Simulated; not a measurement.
# BeK4As2, PBE: a self-consistent calculation at fixed positions

Program: an electronic-structure code (development build), plane waves with its own PAW datasets. The cell is strained, with displaced atoms. It was generated, and needn't be a real material.

## Input

Lengths are in Å, energies in eV and positions fractional. Keys for the starting density, mixing and convergence are left out.

```yaml
crystal:
  lattice:
    - [2.965991, 5.339425, 0.223701]
    - [-2.952507, 5.33164, 0.133909]
    - [0.131442, -3.244449, 8.181689]
  atoms:
    - { symbol: Be, position: [0.012425, 0.013692, 0.02459] }
    - { symbol: K, position: [0.369736, 0.427055, 0.142438] }
    - { symbol: K, position: [0.608055, 0.586481, 0.849354] }
    - { symbol: As, position: [0.114376, 0.027662, 0.2254] }
    - { symbol: As, position: [0.920486, 0.944732, 0.78614] }
    - { symbol: K, position: [0.20395, 0.200338, 0.616942] }
    - { symbol: K, position: [0.839167, 0.754528, 0.403385] }
kpoints:
  mp_grid: { grid: [4, 4, 2], shift: [0.5, 0.5, 0.0] }
magnetization:
  spin_polarized: false
scf:
  occupations: { method: fermi_dirac, width: 0.0291 }
  lower_state_search: "off"
hamiltonian:
  pseudopotentials: { kind: paw }
  xc: pbe
basis:
  ecutwfc: 420
```

## Result

- Free energy: -15957.1269 eV per cell, -2279.5896 eV per atom (its zero depends on the PAW datasets)
- Energy extrapolated to zero smearing: -15957.1269 eV per cell
- Valence electrons: 68
- k-points at the start of the run: 16
- Spin: not polarised

Electrons near each atom are the smooth valence density's integral over a sphere (radii in Å: Be 1.31, K 1.40, As 1.40). The spheres may overlap, only waves up to 11 Å⁻¹ are summed, and the values aren't ionic charges.

| Atom | Electrons |
|---|---|
| Be 1 | 3.26 |
| K 2 | 7.83 |
| K 3 | 7.82 |
| As 4 | 14.35 |
| As 5 | 14.11 |
| K 6 | 7.83 |
| K 7 | 7.83 |

Long-wave Fourier components of the smooth valence density, as its integral over the cell times exp(-iG·r), in electrons:

| h k l | d, Å | Re | Im |
|---|---|---|---|
| 0 0 1 | 8.283 | 4.31 | 0.64 |
| 1 1 -1 | 5.133 | 20.7 | 0.59 |
| 1 0 0 | 5.129 | 18.3 | -3.98 |
| 0 1 0 | 5.069 | 16.8 | 2.92 |
| 1 1 0 | 5.025 | 11.0 | -0.56 |
| 0 1 -1 | 4.761 | 0.41 | -0.42 |
| 1 0 -1 | 4.674 | 8.81 | -0.32 |
| 0 0 2 | 4.141 | -22.3 | 0.75 |
| 1 0 1 | 4.103 | -18.2 | -0.63 |
| 0 1 1 | 3.988 | -6.19 | 0.31 |
| 1 1 -2 | 3.908 | -14.5 | 0.70 |
| 1 1 1 | 3.769 | 9.54 | 0.47 |
| 0 1 -2 | 3.570 | 2.22 | -0.30 |
| 1 0 -2 | 3.478 | 9.47 | 0.75 |

This state isn't known to be the ground state.
